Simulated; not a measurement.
# Na2O4Ni2, PBE with spin-orbit coupling: a self-consistent calculation at fixed positions

Program: an electronic-structure code (development build), plane waves with its own PAW datasets. The cell is a known structure type with other elements put in, at an estimated volume. It was generated, and needn't be a real material.

## Input

Lengths are in Å, energies in eV and positions fractional. Keys for the starting density, mixing and convergence are left out.

```yaml
crystal:
  lattice:
    - [6.042452, 0.0, 0.0]
    - [-1.510613, 2.616461, 0.0]
    - [0.0, -1.744304, 5.04903]
  atoms:
    - { symbol: Na, position: [0.0, 0.0, 0.0] }
    - { symbol: Na, position: [0.5, 0.0, 0.0] }
    - { symbol: O, position: [0.117, 0.468, 0.702] }
    - { symbol: O, position: [0.617, 0.468, 0.702] }
    - { symbol: O, position: [0.383, 0.532, 0.298] }
    - { symbol: O, position: [0.883, 0.532, 0.298] }
    - { symbol: Ni, position: [0.25, 0.0, 0.5], spin: 2, spin_axis: [-0.14423, 0.38982, -0.90952] }
    - { symbol: Ni, position: [0.75, 0.0, 0.5], spin: 2, spin_axis: [-0.14423, 0.38982, -0.90952] }
kpoints:
  mp_grid: { grid: [4, 7, 4], shift: [0.5, 0.5, 0.5] }
magnetization:
  noncollinear: true
  spin_orbit: true
scf:
  occupations: { method: fermi_dirac }
hamiltonian:
  pseudopotentials: { kind: paw_fr }
  xc: pbe
basis:
  ecutwfc: 420
```

## Result

- Free energy: -16921.6015 eV per cell, -2115.2002 eV per atom (its zero depends on the PAW datasets)
- Energy extrapolated to zero smearing: -16921.5262 eV per cell
- Valence electrons: 78
- k-points at the start of the run: 56
- Spin: spinor wavefunctions
- Total spin moment of the cell: about (-0.3, 0.8, -1.8) μB

Electrons near each atom are the smooth valence density's integral over a sphere (radii in Å: Na 1.40, O 0.95, Ni 1.38). The spheres may overlap, only waves up to 11 Å⁻¹ are summed, and the values aren't ionic charges. The spin moments are the program's own, under a smooth weight round each atom that overlaps its neighbours', so an atom can show some of a neighbour's spin and they needn't add up to the total.

| Atom | Electrons | Spin moment (x, y, z), μB |
|---|---|---|
| Na 1 | 8.65 | 0.00, 0.01, -0.02 |
| Na 2 | 8.65 | 0.00, 0.01, -0.02 |
| O 3 | 5.62 | -0.02, 0.06, -0.14 |
| O 4 | 5.62 | -0.02, 0.06, -0.14 |
| O 5 | 5.62 | -0.02, 0.06, -0.14 |
| O 6 | 5.62 | -0.02, 0.06, -0.14 |
| Ni 7 | 17.97 | -0.11, 0.30, -0.71 |
| Ni 8 | 17.97 | -0.11, 0.30, -0.71 |

Long-wave Fourier components of the smooth valence density, as its integral over the cell times exp(-iG·r), in electrons:

| h k l | d, Å | Re | Im |
|---|---|---|---|
| 0 0 1 | 5.049 | -22.7 | 0.00 |
| 0 1 -1 | 2.578 | -10.8 | 0.00 |
| 2 0 0 | 2.578 | -10.8 | 0.00 |
| 2 -1 0 | 2.578 | -10.8 | 0.00 |
| 0 0 2 | 2.525 | 23.9 | 0.00 |
| 0 1 0 | 2.473 | 21.4 | 0.00 |
| 2 0 -1 | 2.473 | 21.4 | 0.00 |
| 2 -1 1 | 2.473 | 21.4 | 0.00 |
| 0 1 -2 | 2.153 | 45.5 | 0.00 |
| 2 0 1 | 2.153 | 45.5 | 0.00 |
| 2 -1 -1 | 2.153 | 45.5 | 0.00 |
| 0 1 1 | 1.980 | -4.57 | 0.00 |
| 2 0 -2 | 1.980 | -4.57 | 0.00 |
| 2 -1 2 | 1.980 | -4.57 | 0.00 |

This state isn't known to be the ground state.
